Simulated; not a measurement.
# Au2O4BrTb, a composed functional: a self-consistent calculation at fixed positions

Program: an electronic-structure code (development build), plane waves with its own PAW datasets. The cell is a known structure type with other elements put in, then strained and with its atoms displaced. It was generated, and needn't be a real material.

## Input

Lengths are in Å, energies in eV and positions fractional. Keys for the starting density, mixing and convergence are left out.

```yaml
crystal:
  lattice:
    - [3.596379, 0.004418, 0.019041]
    - [0.004418, 3.642512, 0.044299]
    - [0.0451, 0.104924, 8.695063]
  atoms:
    - { symbol: Au, position: [0.46736, 0.487574, 0.705943] }
    - { symbol: Au, position: [0.518967, 0.476295, 0.261282] }
    - { symbol: O, position: [0.425782, 0.022904, 0.842664] }
    - { symbol: O, position: [0.900068, 0.454972, 0.850264] }
    - { symbol: O, position: [0.489643, 0.000532, 0.183393] }
    - { symbol: O, position: [0.026601, 0.514022, 0.150447] }
    - { symbol: Br, position: [0.011682, 0.026747, 0.509719] }
    - { symbol: Tb, position: [0.962584, 0.057762, 0.002843] }
kpoints:
  mp_grid: { grid: [5, 5, 2], shift: [0.0, 0.5, 0.5] }
magnetization:
  spin_polarized: false
scf:
  occupations: { method: fermi_dirac }
  lower_state_search: "off"
hamiltonian:
  pseudopotentials: { kind: paw }
  xc:
    exchange: { pbe: { weight: 1.0, kappa: 0.933, mu: 0.2143 } }
    correlation: pbe
basis:
  ecutwfc: 420
```

## Result

- Free energy: -41270.4742 eV per cell, -5158.8093 eV per atom (its zero depends on the PAW datasets)
- Energy extrapolated to zero smearing: -41270.1258 eV per cell
- Valence electrons: 88
- k-points at the start of the run: 25
- Spin: not polarised

Electrons near each atom are the smooth valence density's integral over a sphere (radii in Å: Au 1.40, O 0.95, Br 1.40, Tb 1.40). The spheres may overlap, only waves up to 11 Å⁻¹ are summed, and the values aren't ionic charges.

| Atom | Electrons |
|---|---|
| Au 1 | 17.82 |
| Au 2 | 18.27 |
| O 3 | 5.63 |
| O 4 | 5.70 |
| O 5 | 5.78 |
| O 6 | 5.73 |
| Br 7 | 5.99 |
| Tb 8 | 17.39 |

Long-wave Fourier components of the smooth valence density, as its integral over the cell times exp(-iG·r), in electrons:

| h k l | d, Å | Re | Im |
|---|---|---|---|
| 0 0 1 | 8.693 | 17.5 | -0.97 |
| 0 0 2 | 4.346 | -16.9 | -5.79 |
| 0 1 0 | 3.642 | -10.2 | -10.1 |
| 1 0 0 | 3.596 | -10.0 | 1.21 |
| 0 1 1 | 3.388 | 12.9 | -4.37 |
| 1 0 1 | 3.335 | 16.6 | 4.29 |
| 0 1 -1 | 3.330 | 10.8 | -4.41 |
| 1 0 -1 | 3.311 | 11.2 | 3.01 |
| 0 0 3 | 2.898 | 2.70 | 5.38 |
| 0 1 2 | 2.825 | 32.6 | 2.86 |
| 1 0 2 | 2.785 | 32.0 | 5.80 |
| 0 1 -2 | 2.759 | 28.6 | -5.85 |
| 1 0 -2 | 2.757 | 37.0 | 1.04 |
| 1 1 0 | 2.562 | 17.6 | -2.33 |

This state isn't known to be the ground state.
